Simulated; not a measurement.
# Sn2F4, r2SCAN: a self-consistent calculation at fixed positions

Program: an electronic-structure code (development build), plane waves with its own PAW datasets. The cell is a known structure type with other elements put in, at an estimated volume. It was generated, and needn't be a real material.

## Input

Lengths are in Å, energies in eV and positions fractional. Keys for the starting density, mixing and convergence are left out.

```yaml
crystal:
  lattice:
    - [5.068281, 0.0, 0.0]
    - [0.0, 5.068281, 0.0]
    - [0.0, 0.0, 3.407742]
  atoms:
    - { symbol: Sn, position: [0.0, 0.0, 0.0] }
    - { symbol: Sn, position: [0.5, 0.5, 0.5] }
    - { symbol: F, position: [0.307, 0.307, 0.0] }
    - { symbol: F, position: [0.193, 0.807, 0.5] }
    - { symbol: F, position: [0.693, 0.693, 0.0] }
    - { symbol: F, position: [0.807, 0.193, 0.5] }
kpoints:
  mp_grid: { grid: [4, 4, 5], shift: [0.5, 0.5, 0.0] }
magnetization:
  spin_polarized: false
scf:
  occupations: { method: cold, width: 0.0244 }
  lower_state_search: "off"
hamiltonian:
  pseudopotentials: { kind: paw }
  xc: r2scan
basis:
  ecutwfc: 500
```

## Result

- Free energy: -15315.7324 eV per cell, -2552.6221 eV per atom (its zero depends on the PAW datasets)
- Energy extrapolated to zero smearing: -15315.7324 eV per cell
- Valence electrons: 56
- k-points at the start of the run: 9
- Spin: not polarised

Electrons near each atom are the smooth valence density's integral over a sphere (radii in Å: Sn 1.40, F 0.96). The spheres may overlap, only waves up to 11 Å⁻¹ are summed, and the values aren't ionic charges.

| Atom | Electrons |
|---|---|
| Sn 1 | 12.31 |
| Sn 2 | 12.31 |
| F 3 | 6.80 |
| F 4 | 6.80 |
| F 5 | 6.80 |
| F 6 | 6.80 |

Long-wave Fourier components of the smooth valence density, as its integral over the cell times exp(-iG·r), in electrons:

| h k l | d, Å | Re | Im |
|---|---|---|---|
| 1 1 0 | 3.584 | 21.4 | 0.00 |
| 1 -1 0 | 3.584 | 21.4 | 0.00 |
| 0 1 1 | 2.828 | 8.05 | 0.00 |
| 0 1 -1 | 2.828 | 8.05 | 0.00 |
| 1 0 1 | 2.828 | 8.05 | 0.00 |
| 1 0 -1 | 2.828 | 8.05 | 0.00 |
| 0 2 0 | 2.534 | -0.92 | 0.00 |
| 2 0 0 | 2.534 | -0.92 | 0.00 |
| 1 1 1 | 2.470 | -17.1 | 0.00 |
| 1 1 -1 | 2.470 | -17.1 | 0.00 |
| 1 -1 1 | 2.470 | 17.1 | 0.00 |
| 1 -1 -1 | 2.470 | 17.1 | 0.00 |
| 1 2 0 | 2.267 | 11.2 | 0.00 |
| 1 -2 0 | 2.267 | -11.2 | 0.00 |

This state isn't known to be the ground state.
